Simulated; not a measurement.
# Cu2Ag2Se2, r2SCANh: a self-consistent calculation at fixed positions

Program: an electronic-structure code (development build), plane waves with its own PAW datasets. The cell is strained, with displaced atoms. It was generated, and needn't be a real material.

## Input

Lengths are in Å, energies in eV and positions fractional. Keys for the starting density, mixing and convergence are left out.

```yaml
crystal:
  lattice:
    - [3.986114, -0.036887, -0.067996]
    - [-0.036572, 4.083182, -0.030834]
    - [-0.10452, -0.047805, 6.125978]
  atoms:
    - { symbol: Cu, position: [0.249697, 0.755447, 0.091914] }
    - { symbol: Cu, position: [0.750432, 0.245736, 0.889672] }
    - { symbol: Ag, position: [0.254904, 0.259803, 0.444356] }
    - { symbol: Ag, position: [0.752492, 0.751765, 0.559047] }
    - { symbol: Se, position: [0.24883, 0.254333, 0.873237] }
    - { symbol: Se, position: [0.749672, 0.745369, 0.128755] }
kpoints:
  mp_grid: { grid: [3, 3, 2], shift: [0, 0, 0] }
magnetization:
  spin_polarized: false
scf:
  occupations: { method: fermi_dirac, width: 0.0494 }
hamiltonian:
  pseudopotentials: { kind: paw }
  xc: r2scanh
basis:
  ecutwfc: 500
```

## Result

The hybrid ran on the mesh above. Its free energy and density were then corrected to a 5×5×3 mesh, by adding the change that an r2SCAN run showed between the two meshes.

- Free energy: -39419.5232 eV per cell, -6569.9205 eV per atom (its zero depends on the PAW datasets)
- Valence electrons: 108
- k-points at the start of the run: 10
- Spin: not polarised

Electrons near each atom are the smooth valence density's integral over a sphere (radii in Å: Cu 1.40, Ag 1.40, Se 1.40). The spheres may overlap, only waves up to 11 Å⁻¹ are summed, and the values aren't ionic charges.

| Atom | Electrons |
|---|---|
| Cu 1 | 19.68 |
| Cu 2 | 19.68 |
| Ag 3 | 17.95 |
| Ag 4 | 17.97 |
| Se 5 | 16.03 |
| Se 6 | 15.97 |

Long-wave Fourier components of the smooth valence density, as the integral over the cell of the density times exp(-iG·r), in electrons:

| h k l | d, Å | Re | Im |
|---|---|---|---|
| 0 0 1 | 6.123 | 16.5 | 1.85 |
| 0 1 0 | 4.082 | -0.48 | 0.03 |
| 1 0 0 | 3.984 | -0.09 | 0.02 |
| 0 1 -1 | 3.422 | -24.6 | 0.69 |
| 1 0 -1 | 3.393 | 11.2 | -1.38 |
| 0 1 1 | 3.372 | 26.4 | 1.37 |
| 1 0 1 | 3.288 | -10.5 | -0.75 |
| 0 0 2 | 3.061 | 27.1 | 0.58 |
| 1 -1 0 | 2.878 | 17.1 | 0.31 |
| 1 1 0 | 2.825 | -16.7 | 1.20 |
| 1 -1 -1 | 2.618 | -28.6 | 0.80 |
| 1 1 -1 | 2.600 | 29.8 | -2.56 |
| 1 -1 1 | 2.591 | -30.0 | -1.44 |
| 1 1 1 | 2.531 | 28.1 | -0.33 |

This state isn't known to be the ground state.
